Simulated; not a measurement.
# Cu7Sr2Se, PBE: a self-consistent calculation at fixed positions

Program: an electronic-structure code (development build), plane waves with its own PAW datasets. The cell is a crystal's, with a point defect. It was generated, and needn't be a real material.

## Input

Lengths are in Å, energies in eV and positions fractional. Keys for the starting density, mixing and convergence are left out.

```yaml
crystal:
  lattice:
    - [0.022941, 5.787342, -0.008805]
    - [5.748125, 0.022941, 0.002867]
    - [2.883299, 2.912006, -4.536774]
  atoms:
    - { symbol: Cu, position: [0.21626, 0.310206, 0.990619] }
    - { symbol: Cu, position: [0.277893, 0.786875, 0.009655] }
    - { symbol: Cu, position: [0.772251, 0.701196, 0.001804] }
    - { symbol: Cu, position: [0.697039, 0.208486, 0.975417] }
    - { symbol: Cu, position: [0.270862, 0.26356, 0.440135] }
    - { symbol: Cu, position: [0.727328, 0.727627, 0.549097] }
    - { symbol: Sr, position: [0.741895, 0.250045, 0.506036] }
    - { symbol: Sr, position: [0.243636, 0.753249, 0.486299] }
    - { symbol: Cu, position: [0.985206, 0.97798, 0.025892] }
    - { symbol: Se, position: [0.500865, 0.521599, 0.982949] }
kpoints:
  mp_grid: { grid: [4, 4, 4], shift: [0.5, 0.0, 0.5] }
magnetization:
  spin_polarized: false
scf:
  occupations: { method: fermi_dirac }
  lower_state_search: "off"
hamiltonian:
  pseudopotentials: { kind: paw }
  xc: pbe
basis:
  ecutwfc: 420
```

## Result

- Free energy: -58925.2511 eV per cell, -5892.5251 eV per atom (its zero depends on the PAW datasets)
- Energy extrapolated to zero smearing: -58925.2020 eV per cell
- Valence electrons: 169
- k-points at the start of the run: 32
- Spin: not polarised

Electrons near each atom are the smooth valence density's integral over a sphere (radii in Å: Cu 1.40, Sr 1.40, Se 1.40). The spheres may overlap, only waves up to 11 Å⁻¹ are summed, and the values aren't ionic charges.

| Atom | Electrons |
|---|---|
| Cu 1 | 19.13 |
| Cu 2 | 19.47 |
| Cu 3 | 19.35 |
| Cu 4 | 19.04 |
| Cu 5 | 18.86 |
| Cu 6 | 19.18 |
| Sr 7 | 8.21 |
| Sr 8 | 8.21 |
| Cu 9 | 19.58 |
| Se 10 | 17.43 |

Long-wave Fourier components of the smooth valence density, as its integral over the cell times exp(-iG·r), in electrons:

| h k l | d, Å | Re | Im |
|---|---|---|---|
| 1 0 1 | 4.885 | -8.95 | -3.97 |
| 1 0 0 | 4.872 | -3.74 | 1.18 |
| 0 1 0 | 4.857 | -3.23 | 4.60 |
| 0 1 1 | 4.853 | -1.89 | 0.35 |
| 0 0 1 | 4.534 | 51.4 | -0.35 |
| 1 1 1 | 4.095 | 43.0 | 5.08 |
| 1 -1 0 | 4.062 | 44.5 | -0.57 |
| 1 1 2 | 3.041 | 0.96 | 0.24 |
| 1 1 0 | 3.037 | 2.79 | 3.57 |
| 1 -1 1 | 3.030 | 2.32 | -0.86 |
| 1 -1 -1 | 3.021 | 4.23 | 4.52 |
| 2 0 1 | 2.894 | 12.9 | -3.63 |
| 0 2 1 | 2.874 | 15.4 | 1.73 |
| 1 0 2 | 2.683 | 13.1 | -5.72 |

This state isn't known to be the ground state.
